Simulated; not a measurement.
# FeSnAg2Se4, r2SCAN with spin-orbit coupling: a self-consistent calculation at fixed positions

Program: an electronic-structure code (development build), plane waves with its own PAW datasets. The cell is a known structure type with other elements put in, then strained and with its atoms displaced. It was generated, and needn't be a real material.

## Input

Lengths are in Å, energies in eV and positions fractional. Keys for the starting density, mixing and convergence are left out.

```yaml
crystal:
  lattice:
    - [0.000539, 5.9267, -0.001766]
    - [5.922681, 0.000539, -0.000219]
    - [2.961819, 2.965305, -5.657371]
  atoms:
    - { symbol: Fe, position: [0.003186, 0.001092, 0.004006], spin: 4, spin_axis: [9.0e-05, 1.0, -0.0003] }
    - { symbol: Sn, position: [0.467067, 0.500449, 0.012643] }
    - { symbol: Ag, position: [0.274908, 0.760942, 0.474727] }
    - { symbol: Ag, position: [0.736955, 0.245675, 0.469468] }
    - { symbol: Se, position: [0.387264, 0.37601, 0.748971] }
    - { symbol: Se, position: [0.641741, 0.091951, 0.254523] }
    - { symbol: Se, position: [0.875706, 0.878145, 0.761126] }
    - { symbol: Se, position: [0.101803, 0.63268, 0.291948] }
kpoints:
  mp_grid: { grid: [4, 4, 3], shift: [0.5, 0.5, 0.0] }
magnetization:
  noncollinear: true
  spin_orbit: true
scf:
  occupations: { method: fermi_dirac }
hamiltonian:
  pseudopotentials: { kind: paw_fr }
  xc: r2scan
basis:
  ecutwfc: 500
```

## Result

- Free energy: -47606.1856 eV per cell, -5950.7732 eV per atom (its zero depends on the PAW datasets)
- Energy extrapolated to zero smearing: -47606.1732 eV per cell
- Valence electrons: 132
- k-points at the start of the run: 48
- Spin: spinor wavefunctions
- Total spin moment of the cell: about (0.0, 4.0, 0.0) μB

Electrons near each atom are the smooth valence density's integral over a sphere (radii in Å: Fe 1.40, Sn 1.40, Ag 1.40, Se 1.40). The spheres may overlap, only waves up to 11 Å⁻¹ are summed, and the values aren't ionic charges. The spin moments are the program's own, under a smooth weight round each atom that overlaps its neighbours', so an atom can show some of a neighbour's spin and they needn't add up to the total.

| Atom | Electrons | Spin moment (x, y, z), μB |
|---|---|---|
| Fe 1 | 15.23 | 0.00, 3.25, 0.00 |
| Sn 2 | 12.19 | 0.00, 0.00, 0.00 |
| Ag 3 | 18.36 | 0.00, 0.04, 0.00 |
| Ag 4 | 18.24 | 0.00, 0.04, 0.00 |
| Se 5 | 15.20 | 0.00, 0.05, 0.00 |
| Se 6 | 15.37 | 0.00, 0.08, 0.00 |
| Se 7 | 15.09 | 0.00, 0.06, 0.00 |
| Se 8 | 15.26 | 0.00, 0.05, 0.00 |

Long-wave Fourier components of the smooth valence density, as its integral over the cell times exp(-iG·r), in electrons:

| h k l | d, Å | Re | Im |
|---|---|---|---|
| 0 0 1 | 5.656 | -10.3 | -6.64 |
| 1 0 1 | 5.251 | 7.40 | -1.55 |
| 1 0 0 | 5.249 | 0.84 | 0.88 |
| 0 1 1 | 5.247 | 6.08 | -4.10 |
| 0 1 0 | 5.247 | 6.78 | 2.47 |
| 1 1 1 | 4.190 | -6.77 | -1.90 |
| 1 -1 0 | 4.189 | -6.54 | 3.22 |
| 1 1 2 | 3.368 | 39.3 | -38.3 |
| 1 -1 1 | 3.367 | 53.7 | 50.9 |
| 1 1 0 | 3.366 | 46.4 | 46.5 |
| 1 -1 -1 | 3.366 | 49.1 | -47.5 |
| 1 0 2 | 3.182 | 0.95 | -0.54 |
| 0 1 2 | 3.181 | -2.57 | -1.58 |
| 0 1 -1 | 3.181 | 2.67 | 0.38 |

This state isn't known to be the ground state.
